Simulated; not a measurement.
# Pr2CuO4, a composed functional: a self-consistent calculation at fixed positions

Program: an electronic-structure code (development build), plane waves with its own PAW datasets. The cell is disordered. It was generated, and needn't be a real material.

## Input

Lengths are in Å, energies in eV and positions fractional. Keys for the starting density, mixing and convergence are left out.

```yaml
crystal:
  lattice:
    - [4.717315, 1.148301, -0.278317]
    - [0.660358, 5.031444, 0.430811]
    - [-0.105118, -0.042849, 4.301688]
  atoms:
    - { symbol: Pr, position: [0.755322, 0.128998, 0.490645] }
    - { symbol: Pr, position: [0.297043, 0.935124, 0.053535] }
    - { symbol: Cu, position: [0.915915, 0.519049, 0.844139] }
    - { symbol: O, position: [0.355491, 0.360421, 0.80197] }
    - { symbol: O, position: [0.211678, 0.27468, 0.466509] }
    - { symbol: O, position: [0.523548, 0.750952, 0.589956] }
    - { symbol: O, position: [0.309853, 0.448927, 0.158945] }
kpoints:
  mp_grid: { grid: [4, 4, 4], shift: [0.0, 0.0, 0.0] }
magnetization:
  spin_polarized: false
scf:
  occupations: { method: tetrahedron }
  lower_state_search: "off"
hamiltonian:
  pseudopotentials: { kind: paw }
  xc: { exchange: rpw86, correlation: pbe }
basis:
  ecutwfc: 420
```

## Result

- Free energy: -22927.2363 eV per cell, -3275.3195 eV per atom (its zero depends on the PAW datasets)
- Valence electrons: 69
- k-points at the start of the run: 36
- Spin: not polarised

Electrons near each atom are the smooth valence density's integral over a sphere (radii in Å: Pr 1.40, Cu 1.40, O 0.95). The spheres may overlap, only waves up to 11 Å⁻¹ are summed, and the values aren't ionic charges.

| Atom | Electrons |
|---|---|
| Pr 1 | 10.50 |
| Pr 2 | 10.50 |
| Cu 3 | 18.68 |
| O 4 | 5.62 |
| O 5 | 5.61 |
| O 6 | 5.60 |
| O 7 | 5.63 |

Long-wave Fourier components of the smooth valence density, as its integral over the cell times exp(-iG·r), in electrons:

| h k l | d, Å | Re | Im |
|---|---|---|---|
| 0 1 0 | 4.735 | -11.6 | -6.56 |
| 1 0 0 | 4.517 | 3.02 | -4.46 |
| 0 0 1 | 4.263 | 3.72 | 12.7 |
| 1 1 0 | 4.091 | -14.7 | -4.71 |
| 0 1 1 | 3.354 | -12.2 | -7.02 |
| 1 0 -1 | 3.298 | 16.0 | -14.8 |
| 0 1 -1 | 3.010 | -7.32 | 18.7 |
| 1 1 -1 | 2.969 | -11.3 | 7.74 |
| 1 1 1 | 2.935 | -1.04 | -15.9 |
| 1 0 1 | 2.934 | -2.51 | 1.27 |
| 1 -1 0 | 2.800 | -6.75 | 0.58 |
| 1 2 0 | 2.502 | 27.2 | -2.47 |
| 1 -1 -1 | 2.502 | -13.2 | -7.00 |
| 2 1 0 | 2.405 | -7.46 | -2.95 |

This state isn't known to be the ground state.
